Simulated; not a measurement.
# LuBi2O4BrF, r2SCAN: a self-consistent calculation at fixed positions

Program: an electronic-structure code (development build), plane waves with its own PAW datasets. The cell is a crystal's, with a point defect. It was generated, and needn't be a real material.

## Input

Lengths are in Å, energies in eV and positions fractional. Keys for the starting density, mixing and convergence are left out.

```yaml
crystal:
  lattice:
    - [3.864355, 0.049568, 0.030594]
    - [0.049568, 4.033024, -0.032893]
    - [0.072647, -0.078104, 9.375206]
  atoms:
    - { symbol: Lu, position: [0.028888, 0.981352, 0.019604] }
    - { symbol: Bi, position: [0.425343, 0.501389, 0.733635] }
    - { symbol: Bi, position: [0.456374, 0.489577, 0.242683] }
    - { symbol: O, position: [0.485383, 0.007817, 0.849605] }
    - { symbol: O, position: [0.042287, 0.419621, 0.851019] }
    - { symbol: O, position: [0.434978, 0.050076, 0.143306] }
    - { symbol: O, position: [0.94005, 0.492649, 0.149137] }
    - { symbol: Br, position: [0.937695, 0.003109, 0.497505] }
    - { symbol: F, position: [0.434737, 0.04985, 0.592074] }
kpoints:
  mp_grid: { grid: [5, 5, 2], shift: [0.5, 0.5, 0.5] }
magnetization:
  spin_polarized: true
scf:
  occupations: { method: fermi_dirac }
hamiltonian:
  pseudopotentials: { kind: paw }
  xc: r2scan
total_charge: 1
basis:
  ecutwfc: 500
```

## Result

- Free energy: -45452.2486 eV per cell, -5050.2498 eV per atom (its zero depends on the PAW datasets)
- Energy extrapolated to zero smearing: -45452.2018 eV per cell
- Valence electrons: 92
- k-points at the start of the run: 25
- Spin: collinear
- Total spin moment of the cell: about 0.9 μB

Electrons near each atom are the smooth valence density's integral over a sphere (radii in Å: Lu 1.40, Bi 1.40, O 0.95, Br 1.40, F 0.96). The spheres may overlap, only waves up to 11 Å⁻¹ are summed, and the values aren't ionic charges. The spin moments are the program's own, from other spheres that don't overlap.

| Atom | Electrons | Spin moment, μB |
|---|---|---|
| Lu 1 | 22.94 | 0.00 |
| Bi 2 | 12.95 | 0.01 |
| Bi 3 | 12.90 | 0.00 |
| O 4 | 5.60 | 0.34 |
| O 5 | 5.74 | 0.17 |
| O 6 | 5.84 | 0.01 |
| O 7 | 5.78 | 0.01 |
| Br 8 | 5.94 | 0.12 |
| F 9 | 6.70 | 0.11 |

Long-wave Fourier components of the smooth valence density, as its integral over the cell times exp(-iG·r), in electrons:

| h k l | d, Å | Re | Im |
|---|---|---|---|
| 0 0 1 | 9.373 | 24.7 | 0.86 |
| 0 0 2 | 4.687 | -0.42 | -14.0 |
| 0 1 0 | 4.032 | 9.98 | -4.78 |
| 1 0 0 | 3.863 | -0.70 | -13.2 |
| 0 1 -1 | 3.726 | 10.0 | -0.54 |
| 0 1 1 | 3.681 | 12.7 | 2.56 |
| 1 0 1 | 3.592 | 23.5 | -8.66 |
| 1 0 -1 | 3.552 | 16.0 | 1.20 |
| 0 0 3 | 3.124 | -1.50 | -1.27 |
| 0 1 -2 | 3.082 | 38.1 | 8.67 |
| 0 1 2 | 3.031 | 36.9 | -3.23 |
| 1 0 2 | 3.005 | 29.0 | 5.76 |
| 1 0 -2 | 2.958 | 33.1 | 0.55 |
| 1 1 0 | 2.825 | 10.3 | 1.49 |

This state isn't known to be the ground state.
